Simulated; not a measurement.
# Cl10Pa2, r2SCAN: a self-consistent calculation at fixed positions

Program: an electronic-structure code (development build), plane waves with its own PAW datasets. The cell is a known structure type with other elements put in, at an estimated volume. It was generated, and needn't be a real material.

## Input

Lengths are in Å, energies in eV and positions fractional. Keys for the starting density, mixing and convergence are left out.

```yaml
crystal:
  lattice:
    - [3.747334, 6.490573, 0.0]
    - [-3.747334, 6.490573, 0.0]
    - [0.0, 0.0, 8.014993]
  atoms:
    - { symbol: Cl, position: [0.3333, 0.3334, 0.542] }
    - { symbol: Cl, position: [0.6666, 0.6667, 0.042] }
    - { symbol: Cl, position: [0.3333, 0.3334, 0.958] }
    - { symbol: Cl, position: [0.6667, 0.6667, 0.458] }
    - { symbol: Pa, position: [0.3333, 0.3334, 0.25] }
    - { symbol: Pa, position: [0.6666, 0.6667, 0.75] }
    - { symbol: Cl, position: [0.157, 0.157, 0.25] }
    - { symbol: Cl, position: [0.843, 0.314, 0.75] }
    - { symbol: Cl, position: [0.686, 0.157, 0.25] }
    - { symbol: Cl, position: [0.843, 0.843, 0.75] }
    - { symbol: Cl, position: [0.157, 0.686, 0.25] }
    - { symbol: Cl, position: [0.314, 0.843, 0.75] }
kpoints:
  mp_grid: { grid: [3, 3, 3], shift: [0.0, 0.0, 0.0] }
magnetization:
  spin_polarized: false
scf:
  occupations: { method: fermi_dirac }
  lower_state_search: "off"
hamiltonian:
  pseudopotentials: { kind: paw }
  xc: r2scan
basis:
  ecutwfc: 500
```

## Result

- Free energy: -38170.4033 eV per cell, -3180.8669 eV per atom (its zero depends on the PAW datasets)
- Energy extrapolated to zero smearing: -38170.4033 eV per cell
- Valence electrons: 96
- k-points at the start of the run: 14
- Spin: not polarised

Electrons near each atom are the smooth valence density's integral over a sphere (radii in Å: Cl 1.28, Pa 1.40). The spheres may overlap, only waves up to 11 Å⁻¹ are summed, and the values aren't ionic charges.

| Atom | Electrons |
|---|---|
| Cl 1 | 6.36 |
| Cl 2 | 6.36 |
| Cl 3 | 6.36 |
| Cl 4 | 6.36 |
| Pa 5 | 10.36 |
| Pa 6 | 10.36 |
| Cl 7 | 6.41 |
| Cl 8 | 6.41 |
| Cl 9 | 6.41 |
| Cl 10 | 6.41 |
| Cl 11 | 6.41 |
| Cl 12 | 6.41 |

Long-wave Fourier components of the smooth valence density, as its integral over the cell times exp(-iG·r), in electrons:

| h k l | d, Å | Re | Im |
|---|---|---|---|
| 1 1 0 | 6.491 | -13.5 | 0.00 |
| 0 1 0 | 6.491 | -13.5 | 0.01 |
| 1 0 0 | 6.491 | -13.5 | 0.00 |
| 1 1 1 | 5.044 | 18.2 | 0.00 |
| 1 1 -1 | 5.044 | -18.2 | 0.00 |
| 0 1 1 | 5.044 | -18.2 | 0.00 |
| 0 1 -1 | 5.044 | 18.2 | 0.00 |
| 1 0 1 | 5.044 | -18.2 | -0.01 |
| 1 0 -1 | 5.044 | 18.2 | 0.00 |
| 0 0 2 | 4.008 | -25.7 | 0.00 |
| 1 2 0 | 3.747 | 22.3 | -0.01 |
| 2 1 0 | 3.747 | 22.3 | 0.00 |
| 1 -1 0 | 3.747 | 22.3 | 0.02 |
| 1 1 2 | 3.410 | -7.16 | 0.00 |

This state isn't known to be the ground state.
